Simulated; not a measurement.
# Sr4Mg8, r2SCAN: a self-consistent calculation at fixed positions

Program: an electronic-structure code (development build), plane waves with its own PAW datasets. The cell matches entry 4311325 of the Crystallography Open Database, at 1.029 times its volume per atom.

## Input

Lengths are in Å, energies in eV and positions fractional. Keys for the starting density, mixing and convergence are left out.

```yaml
crystal:
  lattice:
    - [6.544969, 0.0, 0.0]
    - [-3.272484, 5.668114, 0.0]
    - [0.0, 0.0, 10.549999]
  atoms:
    - { symbol: Sr, position: [0.3333, 0.6667, 0.06071] }
    - { symbol: Sr, position: [0.6666, 0.3333, 0.56071] }
    - { symbol: Sr, position: [0.3333, 0.6667, 0.43929] }
    - { symbol: Sr, position: [0.6667, 0.3334, 0.93929] }
    - { symbol: Mg, position: [0.0, 0.0, 0.0] }
    - { symbol: Mg, position: [0.0, 0.0, 0.5] }
    - { symbol: Mg, position: [0.83317, 0.6663, 0.25] }
    - { symbol: Mg, position: [0.16687, 0.83317, 0.75] }
    - { symbol: Mg, position: [0.3337, 0.16687, 0.25] }
    - { symbol: Mg, position: [0.16683, 0.3337, 0.75] }
    - { symbol: Mg, position: [0.83313, 0.16683, 0.25] }
    - { symbol: Mg, position: [0.6663, 0.83313, 0.75] }
kpoints:
  mp_grid: { grid: [3, 3, 2], shift: [0.0, 0.0, 0.5] }
magnetization:
  spin_polarized: false
scf:
  occupations: { method: fermi_dirac }
  lower_state_search: "off"
hamiltonian:
  pseudopotentials: { kind: paw }
  xc: r2scan
basis:
  ecutwfc: 500
```

## Result

- Free energy: -29633.4679 eV per cell, -2469.4557 eV per atom (its zero depends on the PAW datasets)
- Energy extrapolated to zero smearing: -29633.3453 eV per cell
- Valence electrons: 120
- k-points at the start of the run: 9
- Spin: not polarised

Electrons near each atom are the smooth valence density's integral over a sphere (radii in Å: Sr 1.40, Mg 1.40). The spheres may overlap, only waves up to 11 Å⁻¹ are summed, and the values aren't ionic charges.

| Atom | Electrons |
|---|---|
| Sr 1 | 7.98 |
| Sr 2 | 7.98 |
| Sr 3 | 7.98 |
| Sr 4 | 7.98 |
| Mg 5 | 8.79 |
| Mg 6 | 8.79 |
| Mg 7 | 8.79 |
| Mg 8 | 8.79 |
| Mg 9 | 8.79 |
| Mg 10 | 8.79 |
| Mg 11 | 8.79 |
| Mg 12 | 8.79 |

Long-wave Fourier components of the smooth valence density, as its integral over the cell times exp(-iG·r), in electrons:

| h k l | d, Å | Re | Im |
|---|---|---|---|
| 0 1 0 | 5.668 | 11.3 | 0.00 |
| 1 0 0 | 5.668 | 11.3 | 0.00 |
| 1 -1 0 | 5.668 | 11.3 | 0.00 |
| 0 0 2 | 5.275 | -13.5 | 0.00 |
| 0 1 1 | 4.993 | -5.71 | 0.00 |
| 0 1 -1 | 4.993 | 5.70 | 0.00 |
| 1 0 1 | 4.993 | 5.71 | 0.00 |
| 1 0 -1 | 4.993 | -5.70 | 0.00 |
| 1 -1 1 | 4.993 | -5.70 | 0.00 |
| 1 -1 -1 | 4.993 | 5.70 | 0.00 |
| 0 1 2 | 3.861 | -0.52 | 0.00 |
| 0 1 -2 | 3.861 | -0.52 | 0.00 |
| 1 0 2 | 3.861 | -0.52 | 0.00 |
| 1 0 -2 | 3.861 | -0.52 | 0.00 |

This state isn't known to be the ground state.
